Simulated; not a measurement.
# BrLaO4Bi2, r2SCAN: a self-consistent calculation at fixed positions

Program: an electronic-structure code (development build), plane waves with its own PAW datasets. The cell is a known structure type with other elements put in, at an estimated volume, with no exact symmetry. It was generated, and needn't be a real material.

## Input

Lengths are in Å, energies in eV and positions fractional. Keys for the starting density, mixing and convergence are left out.

```yaml
crystal:
  lattice:
    - [3.71946841, -0.01942798, 0.13262274]
    - [-0.01942798, 3.77406909, -0.03543133]
    - [0.3135231, -0.08376048, 9.24600215]
  atoms:
    - { symbol: Br, position: [0.981653, 0.011241, 0.492528] }
    - { symbol: La, position: [0.016291, 0.984412, 0.998641] }
    - { symbol: O, position: [0.502942, 0.978658, 0.857819] }
    - { symbol: O, position: [0.027915, 0.499936, 0.849822] }
    - { symbol: O, position: [0.47964, 0.990859, 0.144529] }
    - { symbol: O, position: [0.024975, 0.524904, 0.140116] }
    - { symbol: Bi, position: [0.527364, 0.504892, 0.729747] }
    - { symbol: Bi, position: [0.475902, 0.502348, 0.264332] }
kpoints:
  mp_grid: { grid: [5, 5, 2], shift: [0.5, 0.5, 0.5] }
magnetization:
  spin_polarized: false
scf:
  occupations: { method: fermi_dirac }
  lower_state_search: "off"
hamiltonian:
  pseudopotentials: { kind: paw }
  xc: r2scan
basis:
  ecutwfc: 500
```

## Result

- Free energy: -36157.9948 eV per cell, -4519.7493 eV per atom (its zero depends on the PAW datasets)
- Energy extrapolated to zero smearing: -36157.9948 eV per cell
- Valence electrons: 72
- k-points at the start of the run: 25
- Spin: not polarised

Electrons near each atom are the smooth valence density's integral over a sphere (radii in Å: Br 1.40, La 1.40, O 0.95, Bi 1.40). The spheres may overlap, only waves up to 11 Å⁻¹ are summed, and the values aren't ionic charges.

| Atom | Electrons |
|---|---|
| Br 1 | 6.14 |
| La 2 | 8.74 |
| O 3 | 5.84 |
| O 4 | 5.84 |
| O 5 | 5.84 |
| O 6 | 5.85 |
| Bi 7 | 12.84 |
| Bi 8 | 12.85 |

Long-wave Fourier components of the smooth valence density, as its integral over the cell times exp(-iG·r), in electrons:

| h k l | d, Å | Re | Im |
|---|---|---|---|
| 0 0 1 | 9.228 | 14.8 | -0.11 |
| 0 0 2 | 4.614 | -14.6 | -0.34 |
| 0 1 0 | 3.773 | -9.31 | 2.45 |
| 1 0 0 | 3.713 | -9.15 | -2.12 |
| 1 0 1 | 3.530 | 0.15 | -2.24 |
| 0 1 -1 | 3.515 | 3.60 | 2.22 |
| 0 1 1 | 3.471 | 3.88 | 1.39 |
| 1 0 -1 | 3.365 | 6.60 | -2.46 |
| 0 0 3 | 3.076 | -10.3 | -0.65 |
| 1 0 2 | 2.996 | 21.9 | 0.93 |
| 0 1 -2 | 2.947 | 21.6 | -1.43 |
| 0 1 2 | 2.896 | 21.9 | 0.50 |
| 1 0 -2 | 2.799 | 20.1 | -0.34 |
| 1 -1 0 | 2.659 | 2.31 | 0.99 |

This state isn't known to be the ground state.
